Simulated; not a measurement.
# Au2Ag2Te8, a composed functional: a self-consistent calculation at fixed positions

Program: an electronic-structure code (development build), plane waves with its own PAW datasets. The cell is strained, with displaced atoms. It was generated, and needn't be a real material.

## Input

Lengths are in Å, energies in eV and positions fractional. Keys for the starting density, mixing and convergence are left out.

```yaml
crystal:
  lattice:
    - [-2.927824, -0.16399, 8.227294]
    - [0.01673, 4.428289, -0.082151]
    - [-8.705745, -0.033437, -0.070203]
  atoms:
    - { symbol: Au, position: [0.985218, 0.999712, 0.027378] }
    - { symbol: Au, position: [0.512266, 0.94583, 0.468012] }
    - { symbol: Ag, position: [0.260037, 0.51002, 0.254149] }
    - { symbol: Ag, position: [0.73536, 0.464182, 0.731034] }
    - { symbol: Te, position: [0.00253, 0.059184, 0.694316] }
    - { symbol: Te, position: [0.49106, 0.979043, 0.804471] }
    - { symbol: Te, position: [0.984412, 0.020639, 0.30503] }
    - { symbol: Te, position: [0.502301, 0.926794, 0.175819] }
    - { symbol: Te, position: [0.247648, 0.400055, 0.957221] }
    - { symbol: Te, position: [0.251992, 0.428301, 0.563444] }
    - { symbol: Te, position: [0.747467, 0.609028, 0.059206] }
    - { symbol: Te, position: [0.73831, 0.585538, 0.452458] }
kpoints:
  mp_grid: { grid: [3, 4, 3], shift: [0.0, 0.5, 0.5] }
magnetization:
  spin_polarized: false
scf:
  occupations: { method: fermi_dirac }
  lower_state_search: "off"
hamiltonian:
  pseudopotentials: { kind: paw }
  xc: { exchange: r2scan, correlation: pbe }
basis:
  ecutwfc: 500
```

## Result

- Free energy: -97484.1362 eV per cell, -8123.6780 eV per atom (its zero depends on the PAW datasets)
- Energy extrapolated to zero smearing: -97484.0975 eV per cell
- Valence electrons: 204
- k-points at the start of the run: 18
- Spin: not polarised

Electrons near each atom are the smooth valence density's integral over a sphere (radii in Å: Au 1.40, Ag 1.40, Te 1.40). The spheres may overlap, only waves up to 11 Å⁻¹ are summed, and the values aren't ionic charges.

| Atom | Electrons |
|---|---|
| Au 1 | 18.05 |
| Au 2 | 17.94 |
| Ag 3 | 18.15 |
| Ag 4 | 18.14 |
| Te 5 | 14.12 |
| Te 6 | 14.05 |
| Te 7 | 14.19 |
| Te 8 | 14.28 |
| Te 9 | 14.09 |
| Te 10 | 14.13 |
| Te 11 | 14.24 |
| Te 12 | 14.23 |

Long-wave Fourier components of the smooth valence density, as its integral over the cell times exp(-iG·r), in electrons:

| h k l | d, Å | Re | Im |
|---|---|---|---|
| 1 0 0 | 8.246 | -4.11 | 3.51 |
| 0 0 1 | 8.225 | -0.75 | -6.02 |
| 1 0 1 | 7.102 | 1.24 | -3.05 |
| 1 0 -1 | 5.054 | 26.0 | -2.34 |
| 0 1 0 | 4.426 | 4.11 | 5.01 |
| 2 0 1 | 4.292 | 8.14 | 1.10 |
| 1 0 2 | 4.283 | 2.92 | -6.23 |
| 2 0 0 | 4.123 | -1.51 | 0.28 |
| 0 0 2 | 4.113 | -0.36 | -7.80 |
| 1 -1 0 | 3.962 | 25.0 | 21.3 |
| 0 1 1 | 3.906 | 24.2 | -4.39 |
| 0 1 -1 | 3.889 | -13.1 | 3.78 |
| 1 1 0 | 3.841 | -16.0 | -12.9 |
| 1 -1 1 | 3.804 | 33.6 | -6.79 |

This state isn't known to be the ground state.
